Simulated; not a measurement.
# Ge6B2La2, PBE: a self-consistent calculation at fixed positions

Program: an electronic-structure code (development build), plane waves with its own PAW datasets. The cell is disordered. It was generated, and needn't be a real material.

## Input

Lengths are in Å, energies in eV and positions fractional. Keys for the starting density, mixing and convergence are left out.

```yaml
crystal:
  lattice:
    - [6.377325, 0.006163, -0.192679]
    - [0.631239, 5.395605, 0.089918]
    - [0.162498, 0.753243, 6.077554]
  atoms:
    - { symbol: Ge, position: [0.532321, 0.904446, 0.878161] }
    - { symbol: Ge, position: [0.327834, 0.877883, 0.270941] }
    - { symbol: B, position: [0.196315, 0.647571, 0.960112] }
    - { symbol: B, position: [0.624144, 0.61616, 0.191214] }
    - { symbol: La, position: [0.80148, 0.11215, 0.368038] }
    - { symbol: La, position: [0.084603, 0.172477, 0.862028] }
    - { symbol: Ge, position: [0.367377, 0.342182, 0.206023] }
    - { symbol: Ge, position: [0.100258, 0.553792, 0.444297] }
    - { symbol: Ge, position: [0.557572, 0.608148, 0.57226] }
    - { symbol: Ge, position: [0.881771, 0.707996, 0.768242] }
kpoints:
  mp_grid: { grid: [3, 4, 3], shift: [0.0, 0.5, 0.5] }
magnetization:
  spin_polarized: false
scf:
  occupations: { method: fermi_dirac }
  lower_state_search: "off"
hamiltonian:
  pseudopotentials: { kind: paw }
  xc: pbe
basis:
  ecutwfc: 420
```

## Result

- Free energy: -38578.2912 eV per cell, -3857.8291 eV per atom (its zero depends on the PAW datasets)
- Energy extrapolated to zero smearing: -38578.1847 eV per cell
- Valence electrons: 112
- k-points at the start of the run: 18
- Spin: not polarised

Electrons near each atom are the smooth valence density's integral over a sphere (radii in Å: Ge 1.40, B 1.15, La 1.40). The spheres may overlap, only waves up to 11 Å⁻¹ are summed, and the values aren't ionic charges.

| Atom | Electrons |
|---|---|
| Ge 1 | 12.93 |
| Ge 2 | 13.12 |
| B 3 | 2.43 |
| B 4 | 2.52 |
| La 5 | 8.25 |
| La 6 | 8.34 |
| Ge 7 | 13.14 |
| Ge 8 | 12.98 |
| Ge 9 | 12.96 |
| Ge 10 | 13.17 |

Long-wave Fourier components of the smooth valence density, as its integral over the cell times exp(-iG·r), in electrons:

| h k l | d, Å | Re | Im |
|---|---|---|---|
| 1 0 0 | 6.335 | -10.1 | -9.30 |
| 0 0 1 | 6.063 | -7.72 | -3.54 |
| 0 1 0 | 5.341 | -5.85 | 20.4 |
| 1 0 -1 | 4.425 | 17.5 | -13.4 |
| 1 1 0 | 4.344 | -14.3 | -2.09 |
| 1 0 1 | 4.337 | -27.9 | 6.35 |
| 0 1 1 | 4.326 | 2.21 | -5.42 |
| 1 -1 0 | 3.864 | 0.63 | 8.04 |
| 0 1 -1 | 3.751 | 33.7 | -7.29 |
| 1 1 1 | 3.716 | -2.63 | -18.0 |
| 1 -1 -1 | 3.445 | 3.08 | -12.6 |
| 1 1 -1 | 3.372 | -17.6 | 11.9 |
| 2 0 0 | 3.168 | 11.5 | 4.49 |
| 1 -1 1 | 3.100 | 2.31 | 6.95 |

This state isn't known to be the ground state.
